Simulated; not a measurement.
# Pt5AsRe, r2SCAN: a self-consistent calculation at fixed positions

Program: an electronic-structure code (development build), plane waves with its own PAW datasets. The cell is a known structure type with other elements put in, at an estimated volume. It was generated, and needn't be a real material.

## Input

Lengths are in Å, energies in eV and positions fractional. Keys for the starting density, mixing and convergence are left out.

```yaml
crystal:
  lattice:
    - [3.966362, 0.0, 0.0]
    - [0.0, 3.966362, 0.0]
    - [0.0, 0.0, 7.156061]
  atoms:
    - { symbol: Pt, position: [0.0, 0.5, 0.27938] }
    - { symbol: Pt, position: [0.5, 0.0, 0.27938] }
    - { symbol: Pt, position: [0.0, 0.5, 0.72062] }
    - { symbol: Pt, position: [0.5, 0.0, 0.72062] }
    - { symbol: Pt, position: [0.0, 0.0, 0.0] }
    - { symbol: As, position: [0.0, 0.0, 0.5] }
    - { symbol: Re, position: [0.5, 0.5, 0.0] }
kpoints:
  mp_grid: { grid: [5, 5, 3], shift: [0.5, 0.5, 0.5] }
magnetization:
  spin_polarized: false
scf:
  occupations: { method: gaussian, width: 0.0116 }
  lower_state_search: "off"
hamiltonian:
  pseudopotentials: { kind: paw }
  xc: r2scan
basis:
  ecutwfc: 500
```

## Result

- Free energy: -78429.1701 eV per cell, -11204.1672 eV per atom (its zero depends on the PAW datasets)
- Energy extrapolated to zero smearing: -78429.1696 eV per cell
- Valence electrons: 120
- k-points at the start of the run: 12
- Spin: not polarised

Electrons near each atom are the smooth valence density's integral over a sphere (radii in Å: Pt 1.40, As 1.40, Re 1.40). The spheres may overlap, only waves up to 11 Å⁻¹ are summed, and the values aren't ionic charges.

| Atom | Electrons |
|---|---|
| Pt 1 | 17.13 |
| Pt 2 | 17.13 |
| Pt 3 | 17.13 |
| Pt 4 | 17.13 |
| Pt 5 | 17.13 |
| As 6 | 14.63 |
| Re 7 | 13.43 |

Long-wave Fourier components of the smooth valence density, as its integral over the cell times exp(-iG·r), in electrons:

| h k l | d, Å | Re | Im |
|---|---|---|---|
| 0 0 1 | 7.156 | 3.93 | 0.00 |
| 0 1 0 | 3.966 | 14.5 | 0.00 |
| 1 0 0 | 3.966 | 14.5 | 0.00 |
| 0 0 2 | 3.578 | -13.4 | 0.00 |
| 0 1 1 | 3.469 | -8.00 | 0.00 |
| 0 1 -1 | 3.469 | -8.00 | 0.00 |
| 1 0 1 | 3.469 | -8.00 | 0.00 |
| 1 0 -1 | 3.469 | -8.00 | 0.00 |
| 1 1 0 | 2.805 | -13.4 | 0.00 |
| 1 -1 0 | 2.805 | -13.4 | 0.00 |
| 0 1 2 | 2.657 | 11.7 | 0.00 |
| 0 1 -2 | 2.657 | 11.7 | 0.00 |
| 1 0 2 | 2.657 | 11.7 | 0.00 |
| 1 0 -2 | 2.657 | 11.7 | 0.00 |

This state isn't known to be the ground state.
